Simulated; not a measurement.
# HoS2Tl, a composed functional: a self-consistent calculation at fixed positions

Program: an electronic-structure code (development build), plane waves with its own PAW datasets. The cell is a known structure type with other elements put in, then strained and with its atoms displaced. It was generated, and needn't be a real material.

## Input

Lengths are in Å, energies in eV and positions fractional. Keys for the starting density, mixing and convergence are left out.

```yaml
crystal:
  lattice:
    - [1.973045, 3.458686, 0.032585]
    - [-2.061487, 3.509748, -0.015644]
    - [-1.940785, 1.205433, 7.52687]
  atoms:
    - { symbol: Ho, position: [0.970248, 0.016023, 0.010405] }
    - { symbol: S, position: [0.256959, 0.486969, 0.79058] }
    - { symbol: S, position: [0.697013, 0.519294, 0.22868] }
    - { symbol: Tl, position: [0.515986, 0.948066, 0.52607] }
kpoints:
  mp_grid: { grid: [5, 5, 3], shift: [0.5, 0.0, 0.0] }
magnetization:
  spin_polarized: false
scf:
  occupations: { method: fermi_dirac }
  lower_state_search: standard
hamiltonian:
  pseudopotentials: { kind: paw }
  xc: { exchange: r2scan, correlation: pbe }
basis:
  ecutwfc: 500
```

## Result

- Free energy: -24600.8578 eV per cell, -6150.2145 eV per atom (its zero depends on the PAW datasets)
- Energy extrapolated to zero smearing: -24600.6763 eV per cell
- Valence electrons: 46
- k-points at the start of the run: 38
- Spin: not polarised

Electrons near each atom are the smooth valence density's integral over a sphere (radii in Å: Ho 1.40, S 1.32, Tl 1.40). The spheres may overlap, only waves up to 11 Å⁻¹ are summed, and the values aren't ionic charges.

| Atom | Electrons |
|---|---|
| Ho 1 | 18.71 |
| S 2 | 5.35 |
| S 3 | 5.32 |
| Tl 4 | 11.16 |

Long-wave Fourier components of the smooth valence density, as its integral over the cell times exp(-iG·r), in electrons:

| h k l | d, Å | Re | Im |
|---|---|---|---|
| 0 0 1 | 7.546 | 9.78 | 0.47 |
| 0 0 2 | 3.773 | 16.5 | -3.90 |
| 0 1 1 | 3.477 | 5.99 | -3.66 |
| 1 1 0 | 3.440 | 7.43 | -0.43 |
| 1 0 0 | 3.425 | 5.26 | 3.31 |
| 0 1 0 | 3.387 | 15.4 | 1.15 |
| 1 1 1 | 3.334 | 16.0 | 0.38 |
| 1 0 -1 | 3.281 | 15.3 | 2.79 |
| 1 0 1 | 2.978 | 24.8 | 0.25 |
| 0 1 2 | 2.970 | 24.9 | -3.78 |
| 1 1 -1 | 2.959 | 24.7 | 5.56 |
| 0 1 -1 | 2.809 | 5.72 | -3.54 |
| 1 1 2 | 2.768 | 4.26 | 0.06 |
| 1 0 -2 | 2.715 | 4.98 | 2.29 |

This state isn't known to be the ground state.
